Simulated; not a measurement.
# Rh4Sr2, r2SCAN: a self-consistent calculation at fixed positions

Program: an electronic-structure code (development build), plane waves with its own PAW datasets. The cell is strained, with displaced atoms. It was generated, and needn't be a real material.

## Input

Lengths are in Å, energies in eV and positions fractional. Keys for the starting density, mixing and convergence are left out.

```yaml
crystal:
  lattice:
    - [0.051834, 3.870319, 3.88672]
    - [3.887129, 0.010684, 3.927869]
    - [3.880165, 3.904505, 0.017648]
  atoms:
    - { symbol: Rh, position: [0.656906, 0.584519, 0.635097] }
    - { symbol: Rh, position: [0.11224, 0.596578, 0.658276] }
    - { symbol: Rh, position: [0.662082, 0.619944, 0.122127] }
    - { symbol: Rh, position: [0.64053, 0.104321, 0.625966] }
    - { symbol: Sr, position: [0.009339, 0.976233, 0.013491] }
    - { symbol: Sr, position: [0.236819, 0.248049, 0.220344] }
kpoints:
  mp_grid: { grid: [4, 4, 4], shift: [0.5, 0.5, 0.0] }
magnetization:
  spin_polarized: false
scf:
  occupations: { method: fermi_dirac }
  lower_state_search: "off"
hamiltonian:
  pseudopotentials: { kind: paw }
  xc: r2scan
basis:
  ecutwfc: 500
```

## Result

- Free energy: -32772.6295 eV per cell, -5462.1049 eV per atom (its zero depends on the PAW datasets)
- Energy extrapolated to zero smearing: -32772.5331 eV per cell
- Valence electrons: 88
- k-points at the start of the run: 32
- Spin: not polarised

Electrons near each atom are the smooth valence density's integral over a sphere (radii in Å: Rh 1.40, Sr 1.40). The spheres may overlap, only waves up to 11 Å⁻¹ are summed, and the values aren't ionic charges.

| Atom | Electrons |
|---|---|
| Rh 1 | 16.25 |
| Rh 2 | 16.32 |
| Rh 3 | 16.31 |
| Rh 4 | 16.24 |
| Sr 5 | 8.18 |
| Sr 6 | 8.21 |

Long-wave Fourier components of the smooth valence density, as the integral over the cell of the density times exp(-iG·r), in electrons:

| h k l | d, Å | Re | Im |
|---|---|---|---|
| 1 1 1 | 4.510 | -15.3 | -11.8 |
| 0 1 0 | 4.494 | -15.5 | 10.1 |
| 0 0 1 | 4.483 | -8.35 | 14.9 |
| 1 0 0 | 4.430 | -5.75 | 17.7 |
| 1 1 0 | 3.898 | -5.58 | -0.20 |
| 1 0 1 | 3.882 | -0.12 | -2.36 |
| 0 1 1 | 3.857 | -0.08 | -0.66 |
| 1 2 1 | 2.763 | 8.01 | -1.37 |
| 0 1 -1 | 2.759 | 6.83 | 5.60 |
| 1 1 2 | 2.752 | 7.64 | 2.51 |
| 2 1 1 | 2.742 | 7.25 | -2.68 |
| 1 0 -1 | 2.721 | 8.55 | -2.92 |
| 1 -1 0 | 2.720 | 6.80 | -4.24 |
| 1 2 0 | 2.359 | 15.6 | 15.3 |

This state isn't known to be the ground state.
